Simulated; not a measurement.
# Tl5I2O2, r2SCAN: a self-consistent calculation at fixed positions

Program: an electronic-structure code (development build), plane waves with its own PAW datasets. The cell is a crystal's, with a point defect. It was generated, and needn't be a real material.

## Input

Lengths are in Å, energies in eV and positions fractional. Keys for the starting density, mixing and convergence are left out.

```yaml
crystal:
  lattice:
    - [3.600206, 6.113116, 0.02378]
    - [-3.593182, 6.109061, -0.034506]
    - [0.051869, -0.005511, 6.338846]
  atoms:
    - { symbol: Tl, position: [0.151389, 0.180614, 0.258919] }
    - { symbol: Tl, position: [0.839829, 0.366287, 0.75594] }
    - { symbol: Tl, position: [0.862844, 0.838898, 0.774783] }
    - { symbol: Tl, position: [0.182605, 0.618389, 0.259551] }
    - { symbol: Tl, position: [0.354198, 0.844222, 0.751269] }
    - { symbol: I, position: [0.662015, 0.679394, 0.231866] }
    - { symbol: I, position: [0.335221, 0.323349, 0.744385] }
    - { symbol: O, position: [0.014492, 0.000104, 0.026825] }
    - { symbol: O, position: [0.005677, 0.014631, 0.501525] }
kpoints:
  mp_grid: { grid: [3, 3, 3], shift: [0.0, 0.0, 0.0] }
magnetization:
  spin_polarized: false
scf:
  occupations: { method: gaussian, width: 0.0247 }
  lower_state_search: "off"
hamiltonian:
  pseudopotentials: { kind: paw }
  xc: r2scan
basis:
  ecutwfc: 500
```

## Result

- Free energy: -73485.2536 eV per cell, -8165.0282 eV per atom (its zero depends on the PAW datasets)
- Energy extrapolated to zero smearing: -73485.2521 eV per cell
- Valence electrons: 111
- k-points at the start of the run: 14
- Spin: not polarised

Electrons near each atom are the smooth valence density's integral over a sphere (radii in Å: Tl 1.40, I 1.40, O 0.95). The spheres may overlap, only waves up to 11 Å⁻¹ are summed, and the values aren't ionic charges.

| Atom | Electrons |
|---|---|
| Tl 1 | 11.15 |
| Tl 2 | 11.15 |
| Tl 3 | 11.15 |
| Tl 4 | 11.12 |
| Tl 5 | 11.16 |
| I 6 | 15.08 |
| I 7 | 15.09 |
| O 8 | 5.45 |
| O 9 | 5.44 |

Long-wave Fourier components of the smooth valence density, as its integral over the cell times exp(-iG·r), in electrons:

| h k l | d, Å | Re | Im |
|---|---|---|---|
| 0 0 1 | 6.338 | 2.00 | 9.98 |
| 1 0 0 | 6.202 | 13.2 | -10.7 |
| 0 1 0 | 6.196 | -0.29 | 7.25 |
| 1 1 0 | 6.111 | -3.43 | -10.8 |
| 0 1 -1 | 4.464 | -12.3 | -2.31 |
| 1 0 1 | 4.462 | -1.53 | -1.03 |
| 1 0 -1 | 4.404 | 1.32 | 8.30 |
| 1 1 -1 | 4.403 | 11.2 | -4.05 |
| 0 1 1 | 4.398 | 12.8 | 9.04 |
| 1 1 1 | 4.395 | -12.9 | 2.93 |
| 1 -1 0 | 3.596 | 25.7 | 2.98 |
| 2 1 0 | 3.547 | 25.6 | 2.13 |
| 1 2 0 | 3.543 | 10.6 | -1.52 |
| 0 0 2 | 3.169 | -48.0 | -0.18 |

This state isn't known to be the ground state.
